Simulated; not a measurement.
# Fe2O2, PBE +U: a self-consistent calculation at fixed positions

Program: an electronic-structure code (development build), plane waves with its own PAW datasets. The cell is a known structure type with other elements put in, at an estimated volume. It was generated, and needn't be a real material.

## Input

Lengths are in Å, energies in eV and positions fractional. Keys for the starting density, mixing and convergence are left out.

```yaml
crystal:
  lattice:
    - [2.18198265, 2.18198265, 0.0]
    - [-2.18198265, 2.18198265, 0.0]
    - [0.0, 0.0, 4.3639653]
  atoms:
    - { symbol: Fe, position: [0.0, 0.0, 0.0], spin: 4.0 }
    - { symbol: Fe, position: [0.5, 0.5, 0.5], spin: 4.0 }
    - { symbol: O, position: [0.0, 0.0, 0.5] }
    - { symbol: O, position: [0.5, 0.5, 0.0] }
kpoints:
  mp_grid: { grid: [6, 6, 4], shift: [0.5, 0.5, 0.5] }
magnetization:
  spin_polarized: true
scf:
  occupations: { method: fermi_dirac, width: 0.0243 }
hamiltonian:
  pseudopotentials: { kind: paw }
  xc: pbe
  hubbard:
    sites: [{ species: Fe, l: d, u_eff: 6.67 }]
    projectors: all-electron-ortho-atomic
basis:
  ecutwfc: 420
```

## Result

- Free energy: -10091.3165 eV per cell, -2522.8291 eV per atom (its zero depends on the PAW datasets)
- Energy extrapolated to zero smearing: -10091.3165 eV per cell
- Valence electrons: 44
- k-points at the start of the run: 72 (the crystal's symmetry wasn't imposed)
- Spin: collinear
- Total spin moment of the cell: about 8.0 μB

Electrons near each atom are the smooth valence density's integral over a sphere (radii in Å: Fe 1.40, O 0.95). The spheres may overlap, only waves up to 11 Å⁻¹ are summed, and the values aren't ionic charges. The spin moments are the program's own, from other spheres that don't overlap.

| Atom | Electrons | Spin moment, μB |
|---|---|---|
| Fe 1 | 15.30 | 3.54 |
| Fe 2 | 15.30 | 3.54 |
| O 3 | 5.74 | 0.14 |
| O 4 | 5.74 | 0.14 |

Long-wave Fourier components of the smooth valence density, as its integral over the cell times exp(-iG·r), in electrons:

| h k l | d, Å | Re | Im |
|---|---|---|---|
| 0 1 1 | 2.519 | 12.4 | 0.00 |
| 0 1 -1 | 2.519 | 12.4 | 0.00 |
| 1 0 1 | 2.519 | 12.3 | 0.00 |
| 1 0 -1 | 2.519 | 12.5 | 0.00 |
| 0 0 2 | 2.182 | 25.0 | 0.00 |
| 1 1 0 | 2.182 | 25.0 | 0.00 |
| 1 -1 0 | 2.182 | 25.1 | 0.00 |
| 1 1 -1 | 1.952 | 0.27 | 0.00 |
| 1 -1 -1 | 1.952 | -0.27 | 0.00 |
| 0 1 2 | 1.782 | -0.17 | 0.00 |
| 0 1 -2 | 1.782 | 0.17 | 0.00 |
| 0 2 0 | 1.543 | 16.4 | 0.00 |
| 1 1 2 | 1.543 | 16.1 | 0.00 |
| 1 1 -2 | 1.543 | 16.5 | 0.00 |

This state isn't known to be the ground state.
